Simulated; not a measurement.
# SrCoO3, LDA: a self-consistent calculation at fixed positions

Program: an electronic-structure code (development build), plane waves with its own PAW datasets. The cell matches entry 1551939 of the Crystallography Open Database, at 1.050 times its volume per atom.

## Input

Lengths are in Å, energies in eV and positions fractional. Keys for the starting density, mixing and convergence are left out.

```yaml
crystal:
  lattice:
    - [3.89131527, 0.0, 0.0]
    - [0.0, 3.89131527, 0.0]
    - [0.0, 0.0, 3.89131527]
  atoms:
    - { symbol: Sr, position: [0.0, 0.0, 0.0] }
    - { symbol: Co, position: [0.5, 0.5, 0.5] }
    - { symbol: O, position: [0.5, 0.5, 0.0] }
    - { symbol: O, position: [0.0, 0.5, 0.5] }
    - { symbol: O, position: [0.5, 0.0, 0.5] }
kpoints:
  mp_grid: { grid: [5, 5, 5], shift: [0.5, 0.5, 0.5] }
magnetization:
  spin_polarized: false
scf:
  occupations: { method: fermi_dirac }
  lower_state_search: "off"
hamiltonian:
  pseudopotentials: { kind: paw }
  xc: lda
basis:
  ecutwfc: 420
```

## Result

- Free energy: -10173.7322 eV per cell, -2034.7464 eV per atom (its zero depends on the PAW datasets)
- Energy extrapolated to zero smearing: -10173.5994 eV per cell
- Valence electrons: 45
- k-points at the start of the run: 10
- Spin: not polarised

Electrons near each atom are the smooth valence density's integral over a sphere (radii in Å: Sr 1.40, Co 1.39, O 0.95). The spheres may overlap, only waves up to 11 Å⁻¹ are summed, and the values aren't ionic charges.

| Atom | Electrons |
|---|---|
| Sr 1 | 8.04 |
| Co 2 | 17.47 |
| O 3 | 5.56 |
| O 4 | 5.56 |
| O 5 | 5.56 |

Long-wave Fourier components of the smooth valence density, as its integral over the cell times exp(-iG·r), in electrons:

| h k l | d, Å | Re | Im |
|---|---|---|---|
| 0 0 1 | 3.891 | -12.8 | 0.00 |
| 0 1 0 | 3.891 | -12.8 | 0.00 |
| 1 0 0 | 3.891 | -12.8 | 0.00 |
| 0 1 1 | 2.752 | 11.8 | 0.00 |
| 0 1 -1 | 2.752 | 11.8 | 0.00 |
| 1 0 1 | 2.752 | 11.8 | 0.00 |
| 1 0 -1 | 2.752 | 11.8 | 0.00 |
| 1 1 0 | 2.752 | 11.8 | 0.00 |
| 1 -1 0 | 2.752 | 11.8 | 0.00 |
| 1 1 1 | 2.247 | 2.89 | 0.00 |
| 1 1 -1 | 2.247 | 2.89 | 0.00 |
| 1 -1 1 | 2.247 | 2.89 | 0.00 |
| 1 -1 -1 | 2.247 | 2.89 | 0.00 |
| 0 0 2 | 1.946 | 19.9 | 0.00 |

This state isn't known to be the ground state.
